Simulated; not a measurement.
# Sc3FeB, r2SCAN: a self-consistent calculation at fixed positions

Program: an electronic-structure code (development build), plane waves with its own PAW datasets. The cell is a known structure type with other elements put in, at an estimated volume. It was generated, and needn't be a real material.

## Input

Lengths are in Å, energies in eV and positions fractional. Keys for the starting density, mixing and convergence are left out.

```yaml
crystal:
  lattice:
    - [4.30530719, 0.0, 0.0]
    - [0.0, 4.30530719, 0.0]
    - [0.0, 0.0, 4.30530719]
  atoms:
    - { symbol: Sc, position: [0.0, 0.5, 0.5] }
    - { symbol: Sc, position: [0.5, 0.0, 0.5] }
    - { symbol: Sc, position: [0.5, 0.5, 0.0] }
    - { symbol: Fe, position: [0.0, 0.0, 0.0] }
    - { symbol: B, position: [0.5, 0.5, 0.5] }
kpoints:
  mp_grid: { grid: [4, 4, 4], shift: [0.0, 0.0, 0.0] }
magnetization:
  spin_polarized: false
scf:
  occupations: { method: fermi_dirac }
  lower_state_search: "off"
hamiltonian:
  pseudopotentials: { kind: paw }
  xc: r2scan
basis:
  ecutwfc: 500
```

## Result

- Free energy: -11061.3021 eV per cell, -2212.2604 eV per atom (its zero depends on the PAW datasets)
- Energy extrapolated to zero smearing: -11061.1913 eV per cell
- Valence electrons: 52
- k-points at the start of the run: 10
- Spin: not polarised

Electrons near each atom are the smooth valence density's integral over a sphere (radii in Å: Sc 1.40, Fe 1.40, B 1.15). The spheres may overlap, only waves up to 11 Å⁻¹ are summed, and the values aren't ionic charges.

| Atom | Electrons |
|---|---|
| Sc 1 | 9.92 |
| Sc 2 | 9.92 |
| Sc 3 | 9.92 |
| Fe 4 | 15.40 |
| B 5 | 3.37 |

Long-wave Fourier components of the smooth valence density, as its integral over the cell times exp(-iG·r), in electrons:

| h k l | d, Å | Re | Im |
|---|---|---|---|
| 0 0 1 | 4.305 | 3.07 | 0.00 |
| 0 1 0 | 4.305 | 3.07 | 0.00 |
| 1 0 0 | 4.305 | 3.07 | 0.00 |
| 0 1 1 | 3.044 | 6.80 | 0.00 |
| 0 1 -1 | 3.044 | 6.80 | 0.00 |
| 1 0 1 | 3.044 | 6.80 | 0.00 |
| 1 0 -1 | 3.044 | 6.80 | 0.00 |
| 1 1 0 | 3.044 | 6.80 | 0.00 |
| 1 -1 0 | 3.044 | 6.80 | 0.00 |
| 1 1 1 | 2.486 | 24.9 | 0.00 |
| 1 1 -1 | 2.486 | 24.9 | 0.00 |
| 1 -1 1 | 2.486 | 24.9 | 0.00 |
| 1 -1 -1 | 2.486 | 24.9 | 0.00 |
| 0 0 2 | 2.153 | 23.3 | 0.00 |

This state isn't known to be the ground state.
